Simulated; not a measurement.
# VAs6Cs2Tl, r2SCAN: a self-consistent calculation at fixed positions

Program: an electronic-structure code (development build), plane waves with its own PAW datasets. The cell is a known structure type with other elements put in, at an estimated volume. It was generated, and needn't be a real material.

## Input

Lengths are in Å, energies in eV and positions fractional. Keys for the starting density, mixing and convergence are left out.

```yaml
crystal:
  lattice:
    - [0.0, 5.087923, 5.087923]
    - [5.087923, 0.0, 5.087923]
    - [5.087923, 5.087923, 0.0]
  atoms:
    - { symbol: V, position: [0.0, 0.0, 0.0] }
    - { symbol: As, position: [0.79, 0.21, 0.21] }
    - { symbol: As, position: [0.21, 0.79, 0.21] }
    - { symbol: As, position: [0.21, 0.79, 0.79] }
    - { symbol: As, position: [0.79, 0.21, 0.79] }
    - { symbol: As, position: [0.21, 0.21, 0.79] }
    - { symbol: As, position: [0.79, 0.79, 0.21] }
    - { symbol: Cs, position: [0.25, 0.25, 0.25] }
    - { symbol: Cs, position: [0.75, 0.75, 0.75] }
    - { symbol: Tl, position: [0.5, 0.5, 0.5] }
kpoints:
  mp_grid: { grid: [3, 3, 3], shift: [0.0, 0.0, 0.0] }
magnetization:
  spin_polarized: false
scf:
  occupations: { method: gaussian, width: 0.1008 }
  lower_state_search: "off"
hamiltonian:
  pseudopotentials: { kind: paw }
  xc: r2scan
basis:
  ecutwfc: 500
```

## Result

- Free energy: -54930.8012 eV per cell, -5493.0801 eV per atom (its zero depends on the PAW datasets)
- Energy extrapolated to zero smearing: -54930.7763 eV per cell
- Valence electrons: 134
- k-points at the start of the run: 4
- Spin: not polarised

Electrons near each atom are the smooth valence density's integral over a sphere (radii in Å: V 1.40, As 1.40, Cs 1.40, Tl 1.40). The spheres may overlap, only waves up to 11 Å⁻¹ are summed, and the values aren't ionic charges.

| Atom | Electrons |
|---|---|
| V 1 | 14.18 |
| As 2 | 14.16 |
| As 3 | 14.16 |
| As 4 | 14.16 |
| As 5 | 14.16 |
| As 6 | 14.16 |
| As 7 | 14.16 |
| Cs 8 | 6.72 |
| Cs 9 | 6.72 |
| Tl 10 | 11.31 |

Long-wave Fourier components of the smooth valence density, as its integral over the cell times exp(-iG·r), in electrons:

| h k l | d, Å | Re | Im |
|---|---|---|---|
| 0 0 1 | 5.875 | 20.5 | 0.00 |
| 0 1 0 | 5.875 | 20.5 | 0.00 |
| 1 0 0 | 5.875 | 20.5 | 0.00 |
| 1 1 1 | 5.875 | 20.5 | 0.00 |
| 0 1 1 | 5.088 | 38.2 | 0.00 |
| 1 0 1 | 5.088 | 38.2 | 0.00 |
| 1 1 0 | 5.088 | 38.2 | 0.00 |
| 0 1 -1 | 3.598 | 8.94 | 0.00 |
| 1 0 -1 | 3.598 | 8.94 | 0.00 |
| 1 1 2 | 3.598 | 8.94 | 0.00 |
| 1 2 1 | 3.598 | 8.94 | 0.00 |
| 1 -1 0 | 3.598 | 8.94 | 0.00 |
| 2 1 1 | 3.598 | 8.94 | 0.00 |
| 0 1 2 | 3.068 | -2.37 | 0.00 |

This state isn't known to be the ground state.
